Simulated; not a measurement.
# F5Cs2MnK, PBE: a self-consistent calculation at fixed positions

Program: an electronic-structure code (development build), plane waves with its own PAW datasets. The cell is a crystal's, with a point defect. It was generated, and needn't be a real material.

## Input

Lengths are in Å, energies in eV and positions fractional. Keys for the starting density, mixing and convergence are left out.

```yaml
crystal:
  lattice:
    - [-0.012098, 5.986677, -0.041375]
    - [5.904535, -0.012098, 0.001565]
    - [2.945071, 3.017618, -4.344046]
  atoms:
    - { symbol: F, position: [0.233094, 0.233682, 0.544491] }
    - { symbol: F, position: [0.79531, 0.778323, 0.443357] }
    - { symbol: F, position: [0.209633, 0.762359, 0.028688] }
    - { symbol: F, position: [0.78752, 0.763098, 0.998884] }
    - { symbol: F, position: [0.810947, 0.243064, 0.977439] }
    - { symbol: Cs, position: [0.276353, 0.749671, 0.487551] }
    - { symbol: Cs, position: [0.789614, 0.254365, 0.493937] }
    - { symbol: Mn, position: [0.975806, 0.004585, 0.02126] }
    - { symbol: K, position: [0.502704, 0.471912, 0.028729] }
kpoints:
  mp_grid: { grid: [4, 4, 4], shift: [0.0, 0.0, 0.5] }
magnetization:
  spin_polarized: false
scf:
  occupations: { method: gaussian, width: 0.016 }
  lower_state_search: "off"
hamiltonian:
  pseudopotentials: { kind: paw }
  xc: pbe
total_charge: 1
basis:
  ecutwfc: 420
```

## Result

- Free energy: -20832.7654 eV per cell, -2314.7517 eV per atom (its zero depends on the PAW datasets)
- Energy extrapolated to zero smearing: -20832.7601 eV per cell
- Valence electrons: 76
- k-points at the start of the run: 32
- Spin: not polarised

Electrons near each atom are the smooth valence density's integral over a sphere (radii in Å: F 0.96, Cs 1.40, Mn 1.40, K 1.40). The spheres may overlap, only waves up to 11 Å⁻¹ are summed, and the values aren't ionic charges.

| Atom | Electrons |
|---|---|
| F 1 | 6.69 |
| F 2 | 6.71 |
| F 3 | 6.68 |
| F 4 | 6.69 |
| F 5 | 6.78 |
| Cs 6 | 6.70 |
| Cs 7 | 6.70 |
| Mn 8 | 15.47 |
| K 9 | 8.03 |

Long-wave Fourier components of the smooth valence density, as its integral over the cell times exp(-iG·r), in electrons:

| h k l | d, Å | Re | Im |
|---|---|---|---|
| 1 0 1 | 4.954 | 10.1 | 7.85 |
| 1 0 0 | 4.890 | 13.9 | 7.70 |
| 0 1 0 | 4.877 | 8.67 | 4.96 |
| 0 1 1 | 4.875 | 11.4 | 4.63 |
| 0 0 1 | 4.324 | 14.8 | -4.02 |
| 1 -1 0 | 4.212 | 15.3 | 1.76 |
| 1 1 1 | 4.195 | 27.6 | 0.93 |
| 1 -1 1 | 3.033 | 5.07 | -2.16 |
| 1 1 2 | 3.025 | 16.4 | -2.19 |
| 1 -1 -1 | 3.002 | 6.33 | 1.86 |
| 1 1 0 | 2.997 | 16.1 | 2.99 |
| 2 0 1 | 2.993 | 16.9 | 1.01 |
| 0 2 1 | 2.952 | 15.8 | 0.19 |
| 1 0 2 | 2.611 | 2.32 | 5.49 |

This state isn't known to be the ground state.
